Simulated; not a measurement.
# Mg4N8Be8, r2SCAN: a self-consistent calculation at fixed positions

Program: an electronic-structure code (development build), plane waves with its own PAW datasets. The cell is strained, with displaced atoms. It was generated, and needn't be a real material.

## Input

Lengths are in Å, energies in eV and positions fractional. Keys for the starting density, mixing and convergence are left out.

```yaml
crystal:
  lattice:
    - [2.994617, 5.163132, -0.007082]
    - [-3.035668, 5.186832, 0.020246]
    - [-0.023525, 0.006542, 5.197052]
  atoms:
    - { symbol: Mg, position: [0.024444, 0.025464, 0.008659] }
    - { symbol: Mg, position: [0.010732, 0.44788, 0.01544] }
    - { symbol: Mg, position: [0.510732, 0.001871, 0.989695] }
    - { symbol: Mg, position: [0.480128, 0.505134, 0.989864] }
    - { symbol: "N", position: [0.171245, 0.174641, 0.260837] }
    - { symbol: "N", position: [0.19264, 0.65228, 0.273317] }
    - { symbol: "N", position: [0.636276, 0.162088, 0.257843] }
    - { symbol: "N", position: [0.68885, 0.636053, 0.280321] }
    - { symbol: "N", position: [0.329858, 0.323912, 0.750889] }
    - { symbol: "N", position: [0.340202, 0.82974, 0.695836] }
    - { symbol: "N", position: [0.846063, 0.305464, 0.707199] }
    - { symbol: "N", position: [0.819291, 0.835453, 0.725726] }
    - { symbol: Be, position: [0.178703, 0.166278, 0.637666] }
    - { symbol: Be, position: [0.156987, 0.668707, 0.614746] }
    - { symbol: Be, position: [0.682424, 0.166587, 0.623435] }
    - { symbol: Be, position: [0.660846, 0.663447, 0.620813] }
    - { symbol: Be, position: [0.303425, 0.349257, 0.401206] }
    - { symbol: Be, position: [0.356752, 0.820809, 0.38032] }
    - { symbol: Be, position: [0.854784, 0.324282, 0.379833] }
    - { symbol: Be, position: [0.824559, 0.856635, 0.407894] }
kpoints:
  mp_grid: { grid: [4, 4, 4], shift: [0.5, 0.0, 0.5] }
magnetization:
  spin_polarized: false
scf:
  occupations: { method: gaussian, width: 0.0153 }
  lower_state_search: "off"
hamiltonian:
  pseudopotentials: { kind: paw }
  xc: r2scan
basis:
  ecutwfc: 500
```

## Result

- Free energy: -11551.1357 eV per cell, -577.5568 eV per atom (its zero depends on the PAW datasets)
- Energy extrapolated to zero smearing: -11551.1357 eV per cell
- Valence electrons: 96
- k-points at the start of the run: 32
- Spin: not polarised

Electrons near each atom are the smooth valence density's integral over a sphere (radii in Å: Mg 1.40, N 1.02, Be 1.31). The spheres may overlap, only waves up to 11 Å⁻¹ are summed, and the values aren't ionic charges.

| Atom | Electrons |
|---|---|
| Mg 1 | 9.51 |
| Mg 2 | 9.78 |
| Mg 3 | 9.68 |
| Mg 4 | 9.49 |
| N 5 | 5.18 |
| N 6 | 5.07 |
| N 7 | 5.01 |
| N 8 | 5.09 |
| N 9 | 5.12 |
| N 10 | 5.18 |
| N 11 | 5.19 |
| N 12 | 5.11 |
| Be 13 | 3.48 |
| Be 14 | 3.10 |
| Be 15 | 3.38 |
| Be 16 | 3.42 |
| Be 17 | 3.44 |
| Be 18 | 3.48 |
| Be 19 | 3.55 |
| Be 20 | 3.24 |

Long-wave Fourier components of the smooth valence density, as the integral over the cell of the density times exp(-iG·r), in electrons:

| h k l | d, Å | Re | Im |
|---|---|---|---|
| 0 1 0 | 5.228 | 0.14 | -5.19 |
| 0 0 1 | 5.197 | 21.2 | -0.28 |
| 1 0 0 | 5.192 | -0.92 | -2.91 |
| 1 1 0 | 5.175 | -1.34 | -3.30 |
| 0 1 1 | 3.703 | -0.18 | -2.94 |
| 1 0 -1 | 3.685 | 0.51 | -1.16 |
| 1 1 1 | 3.671 | -1.26 | -0.92 |
| 0 1 -1 | 3.669 | 0.91 | -7.21 |
| 1 1 -1 | 3.662 | -0.55 | -1.74 |
| 1 0 1 | 3.661 | -0.95 | -4.00 |
| 1 -1 0 | 3.015 | 0.56 | 5.50 |
| 1 2 0 | 3.005 | -2.08 | 2.60 |
| 2 1 0 | 2.984 | -0.33 | -8.81 |
| 1 -1 -1 | 2.618 | 3.12 | 2.84 |

This state isn't known to be the ground state.
